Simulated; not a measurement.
# Cu4Y2, a composed functional +U: a self-consistent calculation at fixed positions

Program: an electronic-structure code (development build), plane waves with its own PAW datasets. The cell is a slab in vacuum. It was generated, and needn't be a real material.

## Input

Lengths are in Å, energies in eV and positions fractional. Keys for the starting density, mixing and convergence are left out.

```yaml
crystal:
  lattice:
    - [5.602345, 0.0, 0.0]
    - [-1.685164, 4.061154, 0.0]
    - [0.0, 0.0, 19.97274811]
  atoms:
    - { symbol: Cu, position: [0.180647, 0.32668, 0.46369926], spin: 1.0 }
    - { symbol: Cu, position: [0.559762, 0.49234, 0.56423233], spin: 1.0 }
    - { symbol: Cu, position: [0.718451, 0.095479, 0.52137684], spin: 1.0 }
    - { symbol: Cu, position: [0.361479, 0.933474, 0.42679745], spin: 1.0 }
    - { symbol: "Y", position: [0.806976, 0.647368, 0.42557989] }
    - { symbol: "Y", position: [0.152025, 0.792914, 0.57442011] }
kpoints:
  mp_grid: { grid: [4, 5, 1], shift: [0.0, 0.5, 0.0] }
magnetization:
  spin_polarized: true
scf:
  occupations: { method: fermi_dirac, width: 0.0648 }
hamiltonian:
  pseudopotentials: { kind: paw }
  xc: { exchange: rpbe, correlation: lda }
  hubbard:
    projectors: all-electron-ortho-atomic
    sites: [{ species: Cu, l: d, u_eff: 1.22 }]
efield:
  axis: 3
  dipole_correction: true
  amplitude: 0.117
basis:
  ecutwfc: 420
```

## Result

- Free energy: -34447.1986 eV per cell, -5741.1998 eV per atom (its zero depends on the PAW datasets)
- Energy extrapolated to zero smearing: -34447.1542 eV per cell
- Valence electrons: 98
- k-points at the start of the run: 11
- Spin: collinear, with every site's spin moment under 0.01 μB

Electrons near each atom are the smooth valence density's integral over a sphere (radii in Å: Cu 1.40, Y 1.40). The spheres may overlap, only waves up to 11 Å⁻¹ are summed, and the values aren't ionic charges.

| Atom | Electrons |
|---|---|
| Cu 1 | 18.49 |
| Cu 2 | 18.44 |
| Cu 3 | 18.53 |
| Cu 4 | 18.46 |
| Y 5 | 8.78 |
| Y 6 | 8.77 |

Long-wave Fourier components of the smooth valence density, as its integral over the cell times exp(-iG·r), in electrons:

| h k l | d, Å | Re | Im |
|---|---|---|---|
| 0 0 1 | 19.973 | -90.6 | -2.74 |
| 0 0 2 | 9.986 | 70.5 | 4.62 |
| 0 0 3 | 6.658 | -43.3 | -5.12 |
| 1 0 0 | 5.175 | -15.9 | -4.65 |
| 1 0 1 | 5.009 | 6.32 | 0.89 |
| 1 0 -1 | 5.009 | 22.3 | 6.31 |
| 0 0 4 | 4.993 | 15.4 | 4.16 |
| 1 0 2 | 4.594 | 5.48 | 4.69 |
| 1 0 -2 | 4.594 | -25.3 | -6.16 |
| 1 0 3 | 4.086 | -17.9 | -11.2 |
| 1 0 -3 | 4.086 | 25.2 | 4.81 |
| 0 1 0 | 4.061 | 2.23 | -5.83 |
| 1 -1 0 | 4.032 | -2.20 | -0.48 |
| 0 0 5 | 3.994 | 7.81 | -2.12 |

This state isn't known to be the ground state.
